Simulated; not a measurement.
# Co4C4O12, PBE +U: a self-consistent calculation at fixed positions

Program: an electronic-structure code (development build), plane waves with its own PAW datasets. The cell is a known structure type with other elements put in, at an estimated volume. It was generated, and needn't be a real material.

## Input

Lengths are in Å, energies in eV and positions fractional. Keys for the starting density, mixing and convergence are left out.

```yaml
crystal:
  lattice:
    - [0.0, 7.78887383, 0.0]
    - [-4.49691021, 5.1925792, 4.96442125]
    - [0.0, 5.1925792, 4.96442125]
  atoms:
    - { symbol: Co, position: [0.0, 0.0, 0.0] }
    - { symbol: Co, position: [0.5, 0.5, 0.5] }
    - { symbol: Co, position: [0.0, 0.0, 0.5] }
    - { symbol: Co, position: [0.5, 0.5, 0.0] }
    - { symbol: C, position: [0.0, 0.5, 0.25] }
    - { symbol: C, position: [0.5, 0.0, 0.75] }
    - { symbol: C, position: [0.0, 0.5, 0.75] }
    - { symbol: C, position: [0.5, 0.0, 0.25] }
    - { symbol: O, position: [0.0, 0.24, 0.51] }
    - { symbol: O, position: [0.5, 0.74, 0.01] }
    - { symbol: O, position: [0.13, 0.63, 0.12] }
    - { symbol: O, position: [0.63, 0.13, 0.62] }
    - { symbol: O, position: [0.37, 0.13, 0.62] }
    - { symbol: O, position: [0.87, 0.63, 0.12] }
    - { symbol: O, position: [0.0, 0.76, 0.49] }
    - { symbol: O, position: [0.5, 0.26, 0.99] }
    - { symbol: O, position: [0.37, 0.87, 0.38] }
    - { symbol: O, position: [0.87, 0.37, 0.88] }
    - { symbol: O, position: [0.13, 0.37, 0.88] }
    - { symbol: O, position: [0.63, 0.87, 0.38] }
kpoints:
  mp_grid: { grid: [4, 4, 5], shift: [0.0, 0.0, 0.5] }
magnetization:
  spin_polarized: true
scf:
  occupations: { method: gaussian, width: 0.028 }
hamiltonian:
  pseudopotentials: { kind: paw }
  xc: pbe
  hubbard:
    projectors: all-electron-ortho-atomic
    sites: [{ species: Co, l: d, u_eff: 5.53 }]
basis:
  ecutwfc: 420
```

## Result

- Free energy: -28298.3401 eV per cell, -1414.9170 eV per atom (its zero depends on the PAW datasets)
- Energy extrapolated to zero smearing: -28298.3401 eV per cell
- Valence electrons: 156
- k-points at the start of the run: 42
- Spin: collinear
- Total spin moment of the cell: about 0.0 μB

Electrons near each atom are the smooth valence density's integral over a sphere (radii in Å: Co 1.39, C 1.06, O 0.95). The spheres may overlap, only waves up to 11 Å⁻¹ are summed, and the values aren't ionic charges. The spin moments are the program's own, from other spheres that don't overlap.

| Atom | Electrons | Spin moment, μB |
|---|---|---|
| Co 1 | 16.39 | -2.62 |
| Co 2 | 16.39 | -2.62 |
| Co 3 | 16.39 | 2.62 |
| Co 4 | 16.39 | 2.62 |
| C 5 | 7.63 | 0.00 |
| C 6 | 7.63 | 0.00 |
| C 7 | 7.63 | 0.00 |
| C 8 | 7.63 | 0.00 |
| O 9 | 6.24 | 0.00 |
| O 10 | 6.24 | 0.00 |
| O 11 | 6.24 | 0.00 |
| O 12 | 6.24 | 0.00 |
| O 13 | 6.24 | 0.00 |
| O 14 | 6.24 | 0.00 |
| O 15 | 6.24 | 0.00 |
| O 16 | 6.24 | 0.00 |
| O 17 | 6.24 | 0.00 |
| O 18 | 6.24 | 0.00 |
| O 19 | 6.24 | 0.00 |
| O 20 | 6.24 | 0.00 |

Long-wave Fourier components of the smooth valence density, as its integral over the cell times exp(-iG·r), in electrons:

| h k l | d, Å | Re | Im |
|---|---|---|---|
| 1 1 0 | 3.451 | 26.6 | 0.00 |
| 1 -1 0 | 3.451 | 26.6 | 0.00 |
| 2 2 2 | 3.451 | 26.6 | 0.00 |
| 2 0 0 | 2.691 | 68.7 | 0.00 |
| 1 1 2 | 2.691 | 68.7 | 0.00 |
| 1 3 2 | 2.691 | 68.7 | 0.00 |
| 0 2 2 | 2.482 | -8.78 | 0.00 |
| 0 2 0 | 2.248 | 31.4 | 0.00 |
| 3 1 2 | 2.248 | 31.4 | 0.00 |
| 3 3 2 | 2.248 | 31.4 | 0.00 |
| 0 1 -1 | 2.048 | -26.9 | 0.00 |
| 0 3 1 | 2.048 | 26.9 | 0.00 |
| 3 0 1 | 2.048 | -26.9 | 0.00 |
| 3 2 1 | 2.048 | 26.9 | 0.00 |

This state isn't known to be the ground state.
